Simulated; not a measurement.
# CrF6K2Sc, PBE +U: a self-consistent calculation at fixed positions

Program: an electronic-structure code (development build), plane waves with its own PAW datasets. The cell is a known structure type with other elements put in, at an estimated volume. It was generated, and needn't be a real material.

## Input

Lengths are in Å, energies in eV and positions fractional. Keys for the starting density, mixing and convergence are left out.

```yaml
crystal:
  lattice:
    - [0.0, 4.17078213, 4.17078213]
    - [4.17078213, 0.0, 4.17078213]
    - [4.17078213, 4.17078213, 0.0]
  atoms:
    - { symbol: Cr, position: [0.0, 0.0, 0.0], spin: 3.0 }
    - { symbol: F, position: [0.7707, 0.2293, 0.2293] }
    - { symbol: F, position: [0.2293, 0.7707, 0.2293] }
    - { symbol: F, position: [0.2293, 0.7707, 0.7707] }
    - { symbol: F, position: [0.7707, 0.2293, 0.7707] }
    - { symbol: F, position: [0.2293, 0.2293, 0.7707] }
    - { symbol: F, position: [0.7707, 0.7707, 0.2293] }
    - { symbol: K, position: [0.25, 0.25, 0.25] }
    - { symbol: K, position: [0.75, 0.75, 0.75] }
    - { symbol: Sc, position: [0.5, 0.5, 0.5] }
  symmetry: { detect: false, time_reversal: true }
kpoints:
  mp_grid: { grid: [4, 4, 4], shift: [0.0, 0.0, 0.0] }
magnetization:
  spin_polarized: true
scf:
  occupations: { method: methfessel_paxton, width: 0.107 }
  lower_state_search: "off"
hamiltonian:
  pseudopotentials: { kind: paw }
  xc: pbe
  hubbard:
    projectors: all-electron-ortho-atomic
    sites: [{ species: Cr, l: d, u_eff: 2.95 }]
basis:
  ecutwfc: 420
```

## Result

- Free energy: -13447.3700 eV per cell, -1344.7370 eV per atom (its zero depends on the PAW datasets)
- Energy extrapolated to zero smearing: -13447.3708 eV per cell
- Valence electrons: 85
- k-points at the start of the run: 36
- Spin: collinear
- Total spin moment of the cell: about 3.0 μB

Electrons near each atom are the smooth valence density's integral over a sphere (radii in Å: Cr 1.40, F 0.96, K 1.40, Sc 1.40). The spheres may overlap, only waves up to 11 Å⁻¹ are summed, and the values aren't ionic charges. The spin moments are the program's own, from other spheres that don't overlap.

| Atom | Electrons | Spin moment, μB |
|---|---|---|
| Cr 1 | 14.50 | 2.95 |
| F 2 | 6.75 | 0.00 |
| F 3 | 6.76 | 0.03 |
| F 4 | 6.75 | 0.00 |
| F 5 | 6.76 | 0.03 |
| F 6 | 6.76 | 0.03 |
| F 7 | 6.76 | 0.03 |
| K 8 | 7.83 | 0.00 |
| K 9 | 7.83 | 0.00 |
| Sc 10 | 9.62 | -0.54 |

Eigenvalues of the Hubbard occupation matrices (spin up; spin down):

- Cr 1 3d: 0.17 0.94 0.98 0.98 0.99; 0.06 0.06 0.07 0.12 0.14

Long-wave Fourier components of the smooth valence density, as its integral over the cell times exp(-iG·r), in electrons:

| h k l | d, Å | Re | Im |
|---|---|---|---|
| 0 0 1 | 4.816 | 8.14 | 0.00 |
| 0 1 0 | 4.816 | 8.14 | 0.00 |
| 1 0 0 | 4.816 | 8.20 | 0.00 |
| 1 1 1 | 4.816 | 8.20 | 0.00 |
| 0 1 1 | 4.171 | 19.2 | 0.00 |
| 1 0 1 | 4.171 | 19.1 | 0.00 |
| 1 1 0 | 4.171 | 19.1 | 0.00 |
| 0 1 -1 | 2.949 | 15.5 | 0.00 |
| 1 0 -1 | 2.949 | 15.4 | 0.00 |
| 1 1 2 | 2.949 | 15.4 | 0.00 |
| 1 -1 0 | 2.949 | 15.4 | 0.00 |
| 1 2 1 | 2.949 | 15.4 | 0.00 |
| 2 1 1 | 2.949 | 15.1 | 0.00 |
| 0 1 2 | 2.515 | 1.76 | 0.00 |

This state isn't known to be the ground state.
